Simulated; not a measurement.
# CuF3, r2SCAN +U: a self-consistent calculation at fixed positions

Program: an electronic-structure code (development build), plane waves with its own PAW datasets. The cell is a known structure type with other elements put in, at an estimated volume. It was generated, and needn't be a real material.

## Input

Lengths are in Å, energies in eV and positions fractional. Keys for the starting density, mixing and convergence are left out.

```yaml
crystal:
  lattice:
    - [3.70991023, 0.0, 0.0]
    - [0.0, 3.70991023, 0.0]
    - [0.0, 0.0, 3.70991023]
  atoms:
    - { symbol: Cu, position: [0.0, 0.0, 0.0], spin: 2.0 }
    - { symbol: F, position: [0.5, 0.0, 0.0] }
    - { symbol: F, position: [0.0, 0.5, 0.0] }
    - { symbol: F, position: [0.0, 0.0, 0.5] }
kpoints:
  mp_grid: { grid: [5, 5, 5], shift: [0.5, 0.5, 0.5] }
magnetization:
  spin_polarized: true
scf:
  occupations: { method: gaussian, width: 0.0524 }
hamiltonian:
  pseudopotentials: { kind: paw }
  xc: r2scan
  hubbard:
    projectors: all-electron-ortho-atomic
    sites: [{ species: Cu, l: d, u_eff: 6.25 }]
basis:
  ecutwfc: 500
```

## Result

- Free energy: -9055.9808 eV per cell, -2263.9952 eV per atom (its zero depends on the PAW datasets)
- Energy extrapolated to zero smearing: -9055.9808 eV per cell
- Valence electrons: 40
- k-points at the start of the run: 63 (the crystal's symmetry wasn't imposed)
- Spin: collinear
- Total spin moment of the cell: about 2.0 μB

Electrons near each atom are the smooth valence density's integral over a sphere (radii in Å: Cu 1.40, F 0.96). The spheres may overlap, only waves up to 11 Å⁻¹ are summed, and the values aren't ionic charges. The spin moments are the program's own, from other spheres that don't overlap.

| Atom | Electrons | Spin moment, μB |
|---|---|---|
| Cu 1 | 19.80 | 1.37 |
| F 2 | 6.77 | 0.20 |
| F 3 | 6.77 | 0.20 |
| F 4 | 6.77 | 0.20 |

Eigenvalues of the Hubbard occupation matrices (spin up; spin down):

- Cu 1 3d: 0.99 0.99 0.99 0.99 0.99; 0.34 0.34 0.99 0.99 0.99

Long-wave Fourier components of the smooth valence density, as its integral over the cell times exp(-iG·r), in electrons:

| h k l | d, Å | Re | Im |
|---|---|---|---|
| 0 0 1 | 3.710 | 21.2 | 0.00 |
| 0 1 0 | 3.710 | 21.2 | 0.00 |
| 1 0 0 | 3.710 | 21.2 | 0.00 |
| 0 1 1 | 2.623 | 8.16 | 0.00 |
| 0 1 -1 | 2.623 | 8.16 | 0.00 |
| 1 0 1 | 2.623 | 8.16 | 0.00 |
| 1 0 -1 | 2.623 | 8.16 | 0.00 |
| 1 1 0 | 2.623 | 8.16 | 0.00 |
| 1 -1 0 | 2.623 | 8.16 | 0.00 |
| 1 1 1 | 2.142 | -1.08 | 0.00 |
| 1 1 -1 | 2.142 | -1.08 | 0.00 |
| 1 -1 1 | 2.142 | -1.08 | 0.00 |
| 1 -1 -1 | 2.142 | -1.08 | 0.00 |
| 0 0 2 | 1.855 | 21.5 | 0.00 |

This state isn't known to be the ground state.
